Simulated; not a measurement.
# O, a composed functional: a self-consistent calculation at fixed positions

Program: an electronic-structure code (development build), plane waves with its own PAW datasets. The system is an isolated atom, molecule or cluster in a periodic box.

## Input

Lengths are in Å, energies in eV and positions fractional. Keys for the starting density, mixing and convergence are left out.

```yaml
crystal:
  lattice:
    - [10.022991, 0.0, 0.0]
    - [0.0, 10.957542, 0.0]
    - [0.0, 0.0, 8.952167]
  atoms:
    - { symbol: O, position: [0.78985, 0.300003, 0.998233] }
kpoints:
  mp_grid: { grid: [1, 1, 1], shift: [0.0, 0.0, 0.0] }
magnetization:
  spin_polarized: false
scf:
  occupations: { method: fermi_dirac }
  lower_state_search: "off"
hamiltonian:
  pseudopotentials: { kind: paw }
  xc: { exchange: r2scan, correlation: pbesol }
basis:
  ecutwfc: 500
```

## Result

- Free energy: -561.6391 eV per cell, -561.6391 eV per atom (its zero depends on the PAW datasets)
- Energy extrapolated to zero smearing: -561.4482 eV per cell
- Valence electrons: 6
- k-points at the start of the run: 1
- Spin: not polarised

Electrons near each atom are the smooth valence density's integral over a sphere (radii in Å: O 0.95). The spheres may overlap, only waves up to 11 Å⁻¹ are summed, and the values aren't ionic charges.

| Atom | Electrons |
|---|---|
| O 1 | 5.03 |

Long-wave Fourier components of the smooth valence density, as its integral over the cell times exp(-iG·r), in electrons:

| h k l | d, Å | Re | Im |
|---|---|---|---|
| 0 1 0 | 10.957 | -1.80 | -5.54 |
| 1 0 0 | 10.023 | 1.44 | 5.62 |
| 0 0 1 | 8.952 | 5.75 | 0.06 |
| 1 1 0 | 7.396 | 4.76 | -3.01 |
| 1 -1 0 | 7.396 | -5.62 | -0.36 |
| 0 1 1 | 6.933 | -1.67 | -5.33 |
| 0 1 -1 | 6.933 | -1.78 | -5.29 |
| 1 0 1 | 6.677 | 1.32 | 5.40 |
| 1 0 -1 | 6.677 | 1.44 | 5.37 |
| 1 1 1 | 5.702 | 4.59 | -2.84 |
| 1 1 -1 | 5.702 | 4.53 | -2.94 |
| 1 -1 1 | 5.702 | -5.39 | -0.40 |
| 1 -1 -1 | 5.702 | -5.40 | -0.28 |
| 0 2 0 | 5.479 | -4.33 | 3.15 |

This state isn't known to be the ground state.
